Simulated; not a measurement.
# O8As2Cl2Sn4, RPBE: a self-consistent calculation at fixed positions

Program: an electronic-structure code (development build), plane waves with its own PAW datasets. The cell is a known structure type with other elements put in, at an estimated volume. It was generated, and needn't be a real material.

## Input

Lengths are in Å, energies in eV and positions fractional. Keys for the starting density, mixing and convergence are left out.

```yaml
crystal:
  lattice:
    - [-13.857295, 0.0, 0.0]
    - [0.0, 0.0, 4.858253]
    - [0.0, 4.444686, 2.429126]
  atoms:
    - { symbol: O, position: [0.838, 0.296, 0.6] }
    - { symbol: O, position: [0.162, 0.896, 0.4] }
    - { symbol: O, position: [0.662, 0.296, 0.6] }
    - { symbol: O, position: [0.338, 0.896, 0.4] }
    - { symbol: O, position: [0.75, 0.945, 0.074] }
    - { symbol: O, position: [0.25, 0.019, 0.926] }
    - { symbol: As, position: [0.75, 0.043, 0.73] }
    - { symbol: As, position: [0.25, 0.773, 0.27] }
    - { symbol: Cl, position: [0.0, 0.5, 0.0] }
    - { symbol: Cl, position: [0.5, 0.5, 0.0] }
    - { symbol: O, position: [0.75, 0.767, 0.652] }
    - { symbol: O, position: [0.25, 0.419, 0.348] }
    - { symbol: Sn, position: [0.8864, 0.8089, 0.3822] }
    - { symbol: Sn, position: [0.1136, 0.1911, 0.6178] }
    - { symbol: Sn, position: [0.6136, 0.8089, 0.3822] }
    - { symbol: Sn, position: [0.3864, 0.1911, 0.6178] }
kpoints:
  mp_grid: { grid: [2, 4, 4], shift: [0.0, 0.0, 0.0] }
magnetization:
  spin_polarized: false
scf:
  occupations: { method: fermi_dirac, width: 0.1306 }
  lower_state_search: "off"
hamiltonian:
  pseudopotentials: { kind: paw }
  xc: rpbe
basis:
  ecutwfc: 420
```

## Result

- Free energy: -40570.3026 eV per cell, -2535.6439 eV per atom (its zero depends on the PAW datasets)
- Energy extrapolated to zero smearing: -40570.3026 eV per cell
- Valence electrons: 148
- k-points at the start of the run: 14
- Spin: not polarised

Electrons near each atom are the smooth valence density's integral over a sphere (radii in Å: O 0.95, As 1.40, Cl 1.28, Sn 1.40). The spheres may overlap, only waves up to 11 Å⁻¹ are summed, and the values aren't ionic charges.

| Atom | Electrons |
|---|---|
| O 1 | 5.86 |
| O 2 | 5.86 |
| O 3 | 5.86 |
| O 4 | 5.86 |
| O 5 | 5.96 |
| O 6 | 5.96 |
| As 7 | 18.37 |
| As 8 | 18.37 |
| Cl 9 | 6.18 |
| Cl 10 | 6.18 |
| O 11 | 5.96 |
| O 12 | 5.96 |
| Sn 13 | 11.96 |
| Sn 14 | 11.96 |
| Sn 15 | 11.96 |
| Sn 16 | 11.96 |

Long-wave Fourier components of the smooth valence density, as its integral over the cell times exp(-iG·r), in electrons:

| h k l | d, Å | Re | Im |
|---|---|---|---|
| 2 0 0 | 6.929 | -40.6 | 0.00 |
| 0 0 1 | 4.445 | -37.2 | 0.00 |
| 0 1 0 | 4.263 | 29.1 | 8.33 |
| 0 1 1 | 4.263 | 29.1 | 8.33 |
| 1 0 1 | 4.232 | -19.6 | 0.00 |
| 1 0 -1 | 4.232 | 19.6 | 0.00 |
| 1 1 0 | 4.075 | -5.73 | 4.53 |
| 1 1 1 | 4.075 | 5.73 | -4.53 |
| 1 -1 0 | 4.075 | 5.73 | 4.53 |
| 1 -1 -1 | 4.075 | -5.73 | -4.53 |
| 2 0 1 | 3.741 | 12.0 | 0.00 |
| 2 0 -1 | 3.741 | 12.0 | 0.00 |
| 2 1 0 | 3.631 | -27.0 | -9.87 |
| 2 1 1 | 3.631 | -27.0 | -9.87 |

This state isn't known to be the ground state.
